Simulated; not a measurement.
# Sb2Na2Ti2O, a composed functional: a self-consistent calculation at fixed positions

Program: an electronic-structure code (development build), plane waves with its own PAW datasets. The cell is strained, with displaced atoms. It was generated, and needn't be a real material.

## Input

Lengths are in Å, energies in eV and positions fractional. Keys for the starting density, mixing and convergence are left out.

```yaml
crystal:
  lattice:
    - [-0.007043, 4.0669, 0.038638]
    - [4.086448, -0.007043, -0.015038]
    - [2.069683, 1.952896, -7.985651]
  atoms:
    - { symbol: Sb, position: [0.119422, 0.107885, 0.760636] }
    - { symbol: Sb, position: [0.888511, 0.870531, 0.248249] }
    - { symbol: Na, position: [0.311889, 0.319975, 0.366693] }
    - { symbol: Na, position: [0.68307, 0.672846, 0.639974] }
    - { symbol: Ti, position: [0.501206, 0.986966, 0.004198] }
    - { symbol: Ti, position: [0.000735, 0.495477, 0.002982] }
    - { symbol: O, position: [0.503094, 0.496057, 0.00027] }
kpoints:
  mp_grid: { grid: [5, 5, 3], shift: [0.5, 0.0, 0.5] }
magnetization:
  spin_polarized: false
scf:
  occupations: { method: fermi_dirac, width: 0.0681 }
  lower_state_search: "off"
hamiltonian:
  pseudopotentials: { kind: paw }
  xc: { exchange: r2scan, correlation: pbe }
basis:
  ecutwfc: 500
```

## Result

- Free energy: -21557.8248 eV per cell, -3079.6893 eV per atom (its zero depends on the PAW datasets)
- Energy extrapolated to zero smearing: -21557.7984 eV per cell
- Valence electrons: 78
- k-points at the start of the run: 38
- Spin: not polarised

Electrons near each atom are the smooth valence density's integral over a sphere (radii in Å: Sb 1.40, Na 1.40, Ti 1.40, O 0.95). The spheres may overlap, only waves up to 11 Å⁻¹ are summed, and the values aren't ionic charges.

| Atom | Electrons |
|---|---|
| Sb 1 | 13.38 |
| Sb 2 | 13.37 |
| Na 3 | 8.34 |
| Na 4 | 8.33 |
| Ti 5 | 11.16 |
| Ti 6 | 11.17 |
| O 7 | 5.81 |

Long-wave Fourier components of the smooth valence density, as its integral over the cell times exp(-iG·r), in electrons:

| h k l | d, Å | Re | Im |
|---|---|---|---|
| 0 0 1 | 7.996 | 17.8 | -0.30 |
| 0 0 2 | 3.998 | -1.39 | 0.50 |
| 0 1 1 | 3.966 | 4.72 | 0.90 |
| 1 0 0 | 3.959 | 5.53 | -0.38 |
| 0 1 0 | 3.952 | 4.39 | 1.29 |
| 1 0 1 | 3.923 | 3.56 | -0.56 |
| 1 0 -1 | 3.263 | -3.68 | 0.49 |
| 0 1 2 | 3.255 | -4.57 | -0.21 |
| 0 1 -1 | 3.232 | -3.66 | -0.24 |
| 1 0 2 | 3.204 | -4.43 | 0.95 |
| 1 -1 0 | 2.887 | 20.6 | -1.03 |
| 1 1 1 | 2.878 | 20.6 | 0.13 |
| 1 -1 -1 | 2.732 | -17.2 | 0.15 |
| 1 1 0 | 2.715 | -15.8 | -0.88 |

This state isn't known to be the ground state.
